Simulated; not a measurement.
# CSiH4, BLYP: a self-consistent calculation at fixed positions

Program: an electronic-structure code (development build), plane waves with its own PAW datasets. The system is an isolated atom, molecule or cluster in a periodic box.

## Input

Lengths are in Å, energies in eV and positions fractional. Keys for the starting density, mixing and convergence are left out.

```yaml
crystal:
  lattice:
    - [11.603861, 0.0, 0.0]
    - [0.0, 11.901835, 0.0]
    - [0.0, 0.0, 11.476245]
  atoms:
    - { symbol: C, position: [0.426827126, 0.455566058, 0.537563762] }
    - { symbol: Si, position: [0.549525098, 0.514662867, 0.481098031] }
    - { symbol: H, position: [0.398475454, 0.383643358, 0.497465734] }
    - { symbol: H, position: [0.393494884, 0.504450571, 0.60212944] }
    - { symbol: H, position: [0.602820803, 0.448799464, 0.39787056] }
    - { symbol: H, position: [0.606505116, 0.616356642, 0.523519485] }
kpoints:
  mp_grid: { grid: [1, 1, 1], shift: [0.0, 0.0, 0.0] }
magnetization:
  spin_polarized: false
scf:
  occupations: { method: fermi_dirac }
  lower_state_search: "off"
hamiltonian:
  pseudopotentials: { kind: paw }
  xc: blyp
basis:
  ecutwfc: 420
```

## Result

- Free energy: -953.4326 eV per cell, -158.9054 eV per atom (its zero depends on the PAW datasets)
- Energy extrapolated to zero smearing: -953.4326 eV per cell
- Valence electrons: 12
- k-points at the start of the run: 1
- Spin: not polarised

Electrons near each atom are the smooth valence density's integral over a sphere (radii in Å: C 1.06, Si 1.40, H 0.66). The spheres may overlap, only waves up to 11 Å⁻¹ are summed, and the values aren't ionic charges.

| Atom | Electrons |
|---|---|
| C 1 | 4.40 |
| Si 2 | 4.18 |
| H 3 | 0.94 |
| H 4 | 0.96 |
| H 5 | 0.79 |
| H 6 | 0.73 |

Long-wave Fourier components of the smooth valence density, as its integral over the cell times exp(-iG·r), in electrons:

| h k l | d, Å | Re | Im |
|---|---|---|---|
| 0 1 0 | 11.902 | -10.7 | -1.06 |
| 1 0 0 | 11.604 | -10.0 | -0.65 |
| 0 0 1 | 11.476 | -10.9 | 0.62 |
| 1 1 0 | 8.309 | 7.90 | 1.57 |
| 1 -1 0 | 8.309 | 10.1 | -0.25 |
| 0 1 1 | 8.261 | 9.71 | 0.38 |
| 0 1 -1 | 8.261 | 9.67 | 1.51 |
| 1 0 1 | 8.160 | 10.2 | 0.11 |
| 1 0 -1 | 8.160 | 8.02 | 1.17 |
| 1 1 1 | 6.730 | -8.15 | -1.25 |
| 1 1 -1 | 6.730 | -5.99 | -1.68 |
| 1 -1 1 | 6.730 | -10.2 | 0.91 |
| 1 -1 -1 | 6.730 | -8.23 | -0.58 |
| 0 2 0 | 5.951 | 7.63 | 1.92 |

This state isn't known to be the ground state.
